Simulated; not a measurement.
# P2Nb2, a composed functional: a self-consistent calculation at fixed positions

Program: an electronic-structure code (development build), plane waves with its own PAW datasets. The cell is a known structure type with other elements put in, then strained and with its atoms displaced. It was generated, and needn't be a real material.

## Input

Lengths are in Å, energies in eV and positions fractional. Keys for the starting density, mixing and convergence are left out.

```yaml
crystal:
  lattice:
    - [-0.009154, 3.27456, -0.005216]
    - [3.346923, -0.009154, 0.008489]
    - [1.654521, 1.641528, -5.641451]
  atoms:
    - { symbol: P, position: [0.428424, 0.379365, 0.177769] }
    - { symbol: P, position: [0.204905, 0.685185, 0.661206] }
    - { symbol: Nb, position: [0.000601, 0.999325, 0.005902] }
    - { symbol: Nb, position: [0.741449, 0.254994, 0.509516] }
kpoints:
  mp_grid: { grid: [6, 6, 3], shift: [0.5, 0.0, 0.0] }
magnetization:
  spin_polarized: false
scf:
  occupations: { method: fermi_dirac, width: 0.1154 }
  lower_state_search: "off"
hamiltonian:
  pseudopotentials: { kind: paw }
  xc: { exchange: { slater: 0.49, b88: 0.51 }, correlation: pbesol }
basis:
  ecutwfc: 420
```

## Result

- Free energy: -10462.4605 eV per cell, -2615.6151 eV per atom (its zero depends on the PAW datasets)
- Energy extrapolated to zero smearing: -10462.4398 eV per cell
- Valence electrons: 36
- k-points at the start of the run: 54
- Spin: not polarised

Electrons near each atom are the smooth valence density's integral over a sphere (radii in Å: P 1.39, Nb 1.40). The spheres may overlap, only waves up to 11 Å⁻¹ are summed, and the values aren't ionic charges.

| Atom | Electrons |
|---|---|
| P 1 | 5.07 |
| P 2 | 5.08 |
| Nb 3 | 11.55 |
| Nb 4 | 11.69 |

Long-wave Fourier components of the smooth valence density, as its integral over the cell times exp(-iG·r), in electrons:

| h k l | d, Å | Re | Im |
|---|---|---|---|
| 0 0 1 | 5.643 | -0.33 | 0.05 |
| 0 1 0 | 3.213 | 4.81 | -6.77 |
| 0 1 1 | 3.204 | 4.87 | 6.01 |
| 1 0 1 | 3.147 | 6.84 | -4.79 |
| 1 0 0 | 3.142 | 5.43 | 4.41 |
| 0 0 2 | 2.821 | 10.9 | -3.78 |
| 0 1 -1 | 2.507 | 6.65 | 4.39 |
| 0 1 2 | 2.494 | 5.46 | -4.65 |
| 1 0 2 | 2.474 | 4.78 | 6.07 |
| 1 0 -1 | 2.466 | 4.82 | -5.76 |
| 1 -1 0 | 2.347 | -0.04 | -0.62 |
| 1 1 1 | 2.334 | 0.02 | 0.32 |
| 1 -1 1 | 2.172 | 8.88 | -1.21 |
| 1 -1 -1 | 2.163 | 9.16 | 1.58 |

This state isn't known to be the ground state.
